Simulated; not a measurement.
# W2P4, r2SCAN: a self-consistent calculation at fixed positions

Program: an electronic-structure code (development build), plane waves with its own PAW datasets. The cell is a known structure type with other elements put in, then strained and with its atoms displaced. It was generated, and needn't be a real material.

## Input

Lengths are in Å, energies in eV and positions fractional. Keys for the starting density, mixing and convergence are left out.

```yaml
crystal:
  lattice:
    - [0.02044, 3.067045, -0.035396]
    - [4.441428, -1.505442, 0.042226]
    - [-0.763197, 1.601031, -6.189766]
  atoms:
    - { symbol: W, position: [0.83955, 0.383282, 0.708447] }
    - { symbol: W, position: [0.20692, 0.613853, 0.304584] }
    - { symbol: P, position: [0.246429, 0.276153, 0.982029] }
    - { symbol: P, position: [0.824829, 0.791008, 0.0238] }
    - { symbol: P, position: [0.559238, 0.765958, 0.609503] }
    - { symbol: P, position: [0.411153, 0.228159, 0.444568] }
kpoints:
  mp_grid: { grid: [6, 4, 3], shift: [0.0, 0.0, 0.0] }
magnetization:
  spin_polarized: false
scf:
  occupations: { method: fermi_dirac, width: 0.0101 }
  lower_state_search: "off"
hamiltonian:
  pseudopotentials: { kind: paw }
  xc: r2scan
basis:
  ecutwfc: 500
```

## Result

- Free energy: -23830.8681 eV per cell, -3971.8113 eV per atom (its zero depends on the PAW datasets)
- Energy extrapolated to zero smearing: -23830.8676 eV per cell
- Valence electrons: 48
- k-points at the start of the run: 38
- Spin: not polarised

Electrons near each atom are the smooth valence density's integral over a sphere (radii in Å: W 1.40, P 1.39). The spheres may overlap, only waves up to 11 Å⁻¹ are summed, and the values aren't ionic charges.

| Atom | Electrons |
|---|---|
| W 1 | 13.36 |
| W 2 | 12.97 |
| P 3 | 5.30 |
| P 4 | 4.95 |
| P 5 | 5.19 |
| P 6 | 5.33 |

Long-wave Fourier components of the smooth valence density, as its integral over the cell times exp(-iG·r), in electrons:

| h k l | d, Å | Re | Im |
|---|---|---|---|
| 0 0 1 | 6.167 | -6.00 | 1.28 |
| 0 1 0 | 4.414 | -14.3 | -0.23 |
| 0 1 -1 | 3.833 | -6.05 | 0.12 |
| 0 1 1 | 3.387 | 12.5 | -0.28 |
| 0 0 2 | 3.083 | -7.16 | 0.24 |
| 1 -1 1 | 2.848 | 9.83 | -1.74 |
| 1 0 0 | 2.846 | 3.43 | -1.25 |
| 1 0 1 | 2.820 | -10.7 | 2.17 |
| 1 -1 0 | 2.768 | -8.20 | 1.94 |
| 0 1 -2 | 2.698 | 10.2 | 0.46 |
| 1 -1 2 | 2.435 | 9.25 | -1.92 |
| 1 0 -1 | 2.399 | 10.2 | -0.45 |
| 0 1 2 | 2.386 | 4.68 | -0.79 |
| 1 0 2 | 2.353 | 2.59 | -0.69 |

This state isn't known to be the ground state.
